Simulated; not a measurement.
# Zn8Cl4N4, a composed functional: a self-consistent calculation at fixed positions

Program: an electronic-structure code (development build), plane waves with its own PAW datasets. The cell is disordered. It was generated, and needn't be a real material.

## Input

Lengths are in Å, energies in eV and positions fractional. Keys for the starting density, mixing and convergence are left out.

```yaml
crystal:
  lattice:
    - [5.872986, 1.477096, 0.195508]
    - [1.046834, 7.346549, 0.586974]
    - [0.686167, 0.512214, 6.630076]
  atoms:
    - { symbol: Zn, position: [0.464935, 0.839914, 0.284502] }
    - { symbol: Zn, position: [0.589676, 0.171605, 0.123404] }
    - { symbol: Zn, position: [0.338767, 0.669456, 0.98809] }
    - { symbol: Zn, position: [0.816314, 0.42378, 0.894359] }
    - { symbol: Zn, position: [0.607243, 0.42946, 0.392706] }
    - { symbol: Zn, position: [0.089672, 0.686509, 0.378131] }
    - { symbol: Zn, position: [0.334865, 0.375633, 0.765411] }
    - { symbol: Zn, position: [0.810682, 0.108818, 0.71299] }
    - { symbol: Cl, position: [0.03933, 0.343425, 0.524567] }
    - { symbol: Cl, position: [0.691285, 0.809871, 0.90694] }
    - { symbol: Cl, position: [0.069049, 0.051873, 0.038202] }
    - { symbol: Cl, position: [0.126763, 0.412492, 0.145816] }
    - { symbol: "N", position: [0.693275, 0.862421, 0.550287] }
    - { symbol: "N", position: [0.06254, 0.759219, 0.725849] }
    - { symbol: "N", position: [0.060219, 0.070189, 0.383943] }
    - { symbol: "N", position: [0.254468, 0.047135, 0.706348] }
kpoints:
  mp_grid: { grid: [3, 3, 3], shift: [0.5, 0.0, 0.5] }
magnetization:
  spin_polarized: false
scf:
  occupations: { method: fermi_dirac }
  lower_state_search: "off"
hamiltonian:
  pseudopotentials: { kind: paw }
  xc: { exchange: { rpbe: 0.67, b88: 0.33 }, correlation: pbe }
basis:
  ecutwfc: 420
```

## Result

- Free energy: -32461.4165 eV per cell, -2028.8385 eV per atom (its zero depends on the PAW datasets)
- Energy extrapolated to zero smearing: -32461.2365 eV per cell
- Valence electrons: 144
- k-points at the start of the run: 14
- Spin: not polarised

Electrons near each atom are the smooth valence density's integral over a sphere (radii in Å: Zn 1.40, Cl 1.28, N 1.02). The spheres may overlap, only waves up to 11 Å⁻¹ are summed, and the values aren't ionic charges.

| Atom | Electrons |
|---|---|
| Zn 1 | 10.90 |
| Zn 2 | 10.90 |
| Zn 3 | 10.95 |
| Zn 4 | 10.94 |
| Zn 5 | 10.91 |
| Zn 6 | 10.88 |
| Zn 7 | 10.91 |
| Zn 8 | 10.92 |
| Cl 9 | 6.21 |
| Cl 10 | 6.14 |
| Cl 11 | 6.15 |
| Cl 12 | 6.24 |
| N 13 | 4.25 |
| N 14 | 4.32 |
| N 15 | 4.30 |
| N 16 | 4.23 |

Long-wave Fourier components of the smooth valence density, as its integral over the cell times exp(-iG·r), in electrons:

| h k l | d, Å | Re | Im |
|---|---|---|---|
| 0 1 0 | 6.836 | -6.04 | -4.76 |
| 0 0 1 | 6.560 | 5.80 | 1.74 |
| 1 0 0 | 5.581 | -2.28 | -0.48 |
| 1 1 0 | 5.387 | 15.2 | 4.70 |
| 0 1 1 | 5.050 | 9.24 | -2.71 |
| 1 1 1 | 4.608 | -4.37 | -2.72 |
| 0 1 -1 | 4.470 | -13.8 | -2.40 |
| 1 0 1 | 4.464 | -15.1 | 10.2 |
| 1 0 -1 | 4.065 | -3.06 | -12.5 |
| 1 1 -1 | 3.827 | 8.60 | -2.41 |
| 1 -1 0 | 3.712 | -13.2 | 9.04 |
| 1 2 0 | 3.544 | 0.51 | -6.63 |
| 0 2 0 | 3.418 | -5.39 | 7.89 |
| 1 2 1 | 3.394 | 10.3 | 18.1 |

This state isn't known to be the ground state.
